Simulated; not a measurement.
# CH3Br, PBE: a self-consistent calculation at fixed positions

Program: an electronic-structure code (development build), plane waves with its own PAW datasets. The system is an isolated atom, molecule or cluster in a periodic box.

## Input

Lengths are in Å, energies in eV and positions fractional. Keys for the starting density, mixing and convergence are left out.

```yaml
crystal:
  lattice:
    - [12.619052, 0.0, 0.0]
    - [0.0, 12.221425, 0.0]
    - [0.0, 0.0, 13.199818]
  atoms:
    - { symbol: C, position: [0.496704549, 0.484860757, 0.443139367] }
    - { symbol: H, position: [0.498557862, 0.559084899, 0.426344708] }
    - { symbol: H, position: [0.572978181, 0.442703011, 0.408233692] }
    - { symbol: Br, position: [0.507133716, 0.460951792, 0.591766308] }
    - { symbol: H, position: [0.427021819, 0.440915101, 0.41519382] }
kpoints:
  mp_grid: { grid: [1, 1, 1], shift: [0.0, 0.0, 0.0] }
magnetization:
  spin_polarized: false
scf:
  occupations: { method: gaussian, width: 0.0116 }
  lower_state_search: "off"
hamiltonian:
  pseudopotentials: { kind: paw }
  xc: pbe
basis:
  ecutwfc: 420
```

## Result

- Free energy: -3081.8140 eV per cell, -616.3628 eV per atom (its zero depends on the PAW datasets)
- Energy extrapolated to zero smearing: -3081.8140 eV per cell
- Valence electrons: 14
- k-points at the start of the run: 1
- Spin: not polarised

Electrons near each atom are the smooth valence density's integral over a sphere (radii in Å: C 1.06, H 0.66, Br 1.40). The spheres may overlap, only waves up to 11 Å⁻¹ are summed, and the values aren't ionic charges.

| Atom | Electrons |
|---|---|
| C 1 | 4.44 |
| H 2 | 1.10 |
| H 3 | 0.77 |
| Br 4 | 6.12 |
| H 5 | 0.87 |

Long-wave Fourier components of the smooth valence density, as its integral over the cell times exp(-iG·r), in electrons:

| h k l | d, Å | Re | Im |
|---|---|---|---|
| 0 0 1 | 13.200 | -11.8 | 0.99 |
| 1 0 0 | 12.619 | -13.2 | 0.22 |
| 0 1 0 | 12.221 | -13.0 | -2.33 |
| 1 0 1 | 9.121 | 11.0 | -1.10 |
| 1 0 -1 | 9.121 | 11.3 | 0.78 |
| 0 1 1 | 8.968 | 11.5 | 1.08 |
| 0 1 -1 | 8.968 | 10.4 | 2.75 |
| 1 1 0 | 8.779 | 12.3 | 1.97 |
| 1 -1 0 | 8.779 | 12.2 | -2.36 |
| 1 1 1 | 7.310 | -10.8 | -0.81 |
| 1 1 -1 | 7.310 | -10.0 | -2.46 |
| 1 -1 1 | 7.310 | -9.65 | 2.68 |
| 1 -1 -1 | 7.310 | -11.0 | 1.15 |
| 0 0 2 | 6.600 | 6.42 | -0.89 |

This state isn't known to be the ground state.
